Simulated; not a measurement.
# Na4Cl8Ag2, a composed functional: a self-consistent calculation at fixed positions

Program: an electronic-structure code (development build), plane waves with its own PAW datasets. The cell is a known structure type with other elements put in, at an estimated volume, with no exact symmetry. It was generated, and needn't be a real material.

## Input

Lengths are in Å, energies in eV and positions fractional. Keys for the starting density, mixing and convergence are left out.

```yaml
crystal:
  lattice:
    - [4.13249619, 0.01651087, 0.03986846]
    - [0.04856359, 11.55641814, 0.04883455]
    - [-0.2436258, 0.02805066, 7.08821763]
  atoms:
    - { symbol: Na, position: [0.517554, 0.171118, 0.39697] }
    - { symbol: Na, position: [0.475134, 0.681538, 0.121487] }
    - { symbol: Na, position: [0.496789, 0.826528, 0.602977] }
    - { symbol: Na, position: [0.533273, 0.30826, 0.897837] }
    - { symbol: Cl, position: [0.023737, 0.18856, 0.125241] }
    - { symbol: Cl, position: [0.961297, 0.686646, 0.382921] }
    - { symbol: Cl, position: [0.971469, 0.799604, 0.869091] }
    - { symbol: Cl, position: [0.969433, 0.312637, 0.597691] }
    - { symbol: Ag, position: [0.018659, 0.998851, 0.986512] }
    - { symbol: Ag, position: [0.012297, 0.503261, 0.493976] }
    - { symbol: Cl, position: [0.471698, 0.952442, 0.252842] }
    - { symbol: Cl, position: [0.589414, 0.433978, 0.250737] }
    - { symbol: Cl, position: [0.548403, 0.050966, 0.768083] }
    - { symbol: Cl, position: [0.452671, 0.538636, 0.74435] }
kpoints:
  mp_grid: { grid: [4, 2, 3], shift: [0.5, 0.5, 0.0] }
magnetization:
  spin_polarized: false
scf:
  occupations: { method: fermi_dirac }
  lower_state_search: "off"
hamiltonian:
  pseudopotentials: { kind: paw }
  xc:
    exchange: { pbe: { weight: 1.0, kappa: 1.11, mu: 0.2757 } }
    correlation: { pbe: { weight: 1.0, beta: 0.0322 } }
basis:
  ecutwfc: 420
```

## Result

- Free energy: -30120.8282 eV per cell, -2151.4877 eV per atom (its zero depends on the PAW datasets)
- Energy extrapolated to zero smearing: -30120.7050 eV per cell
- Valence electrons: 130
- k-points at the start of the run: 12
- Spin: not polarised

Electrons near each atom are the smooth valence density's integral over a sphere (radii in Å: Na 1.40, Cl 1.28, Ag 1.40). The spheres may overlap, only waves up to 11 Å⁻¹ are summed, and the values aren't ionic charges.

| Atom | Electrons |
|---|---|
| Na 1 | 8.21 |
| Na 2 | 8.17 |
| Na 3 | 8.20 |
| Na 4 | 8.18 |
| Cl 5 | 6.26 |
| Cl 6 | 6.32 |
| Cl 7 | 6.24 |
| Cl 8 | 6.27 |
| Ag 9 | 17.96 |
| Ag 10 | 18.10 |
| Cl 11 | 6.21 |
| Cl 12 | 6.19 |
| Cl 13 | 6.23 |
| Cl 14 | 6.19 |

Long-wave Fourier components of the smooth valence density, as its integral over the cell times exp(-iG·r), in electrons:

| h k l | d, Å | Re | Im |
|---|---|---|---|
| 0 1 0 | 11.556 | 0.97 | -0.73 |
| 0 0 1 | 7.090 | -1.33 | -0.45 |
| 0 1 1 | 6.066 | 29.7 | 1.24 |
| 0 1 -1 | 6.021 | 30.6 | -3.01 |
| 0 2 0 | 5.778 | 14.9 | -0.57 |
| 0 2 1 | 4.497 | -12.5 | 1.21 |
| 0 2 -1 | 4.461 | 10.7 | -1.65 |
| 1 0 0 | 4.131 | 1.41 | 2.22 |
| 1 1 0 | 3.901 | 1.33 | -0.48 |
| 1 -1 0 | 3.880 | -6.03 | -2.59 |
| 0 3 0 | 3.852 | 0.27 | -0.13 |
| 1 0 -1 | 3.609 | 0.01 | -2.60 |
| 0 0 2 | 3.545 | 17.9 | 4.24 |
| 1 0 1 | 3.532 | -0.50 | -1.12 |

This state isn't known to be the ground state.
